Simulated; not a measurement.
# Sr2ZrFeO6, a composed functional: a self-consistent calculation at fixed positions

Program: an electronic-structure code (development build), plane waves with its own PAW datasets. The cell is a known structure type with other elements put in, at an estimated volume. It was generated, and needn't be a real material.

## Input

Lengths are in Å, energies in eV and positions fractional. Keys for the starting density, mixing and convergence are left out.

```yaml
crystal:
  lattice:
    - [0.0, 5.575112, 0.0]
    - [5.575112, 0.0, 0.0]
    - [2.787556, 2.787556, -3.955419]
  atoms:
    - { symbol: Sr, position: [0.75, 0.25, 0.5] }
    - { symbol: Sr, position: [0.25, 0.75, 0.5] }
    - { symbol: Zr, position: [0.5, 0.5, 0.0] }
    - { symbol: Fe, position: [0.0, 0.0, 0.0] }
    - { symbol: O, position: [0.235, 0.235, 0.53] }
    - { symbol: O, position: [0.765, 0.765, 0.47] }
    - { symbol: O, position: [0.248, 0.248, 0.0] }
    - { symbol: O, position: [0.248, 0.752, 0.0] }
    - { symbol: O, position: [0.752, 0.752, 0.0] }
    - { symbol: O, position: [0.752, 0.248, 0.0] }
kpoints:
  mp_grid: { grid: [4, 4, 5], shift: [0.5, 0.5, 0.0] }
magnetization:
  spin_polarized: false
scf:
  occupations: { method: fermi_dirac, width: 0.0216 }
  lower_state_search: "off"
hamiltonian:
  pseudopotentials: { kind: paw }
  xc: { exchange: slater, correlation: pbe }
basis:
  ecutwfc: 420
```

## Result

- Free energy: -18523.9012 eV per cell, -1852.3901 eV per atom (its zero depends on the PAW datasets)
- Energy extrapolated to zero smearing: -18523.8936 eV per cell
- Valence electrons: 84
- k-points at the start of the run: 26
- Spin: not polarised

Electrons near each atom are the smooth valence density's integral over a sphere (radii in Å: Sr 1.40, Zr 1.40, Fe 1.40, O 0.95). The spheres may overlap, only waves up to 11 Å⁻¹ are summed, and the values aren't ionic charges.

| Atom | Electrons |
|---|---|
| Sr 1 | 8.04 |
| Sr 2 | 8.04 |
| Zr 3 | 11.00 |
| Fe 4 | 16.88 |
| O 5 | 5.63 |
| O 6 | 5.63 |
| O 7 | 5.64 |
| O 8 | 5.64 |
| O 9 | 5.64 |
| O 10 | 5.64 |

Long-wave Fourier components of the smooth valence density, as its integral over the cell times exp(-iG·r), in electrons:

| h k l | d, Å | Re | Im |
|---|---|---|---|
| 0 1 0 | 4.557 | 6.25 | 0.00 |
| 0 1 1 | 4.557 | 6.25 | 0.00 |
| 1 0 0 | 4.557 | 6.25 | 0.00 |
| 1 0 1 | 4.557 | 6.25 | 0.00 |
| 0 0 1 | 3.955 | 18.6 | 0.00 |
| 1 1 1 | 3.942 | 18.4 | 0.00 |
| 1 -1 0 | 3.942 | 18.4 | 0.00 |
| 1 1 0 | 2.792 | 16.3 | 0.00 |
| 1 1 2 | 2.792 | 16.2 | 0.00 |
| 1 -1 1 | 2.792 | 16.3 | 0.00 |
| 1 -1 -1 | 2.792 | 16.3 | 0.00 |
| 0 2 1 | 2.788 | 16.0 | 0.00 |
| 2 0 1 | 2.788 | 16.0 | 0.00 |
| 0 1 2 | 2.384 | 3.43 | 0.00 |

This state isn't known to be the ground state.
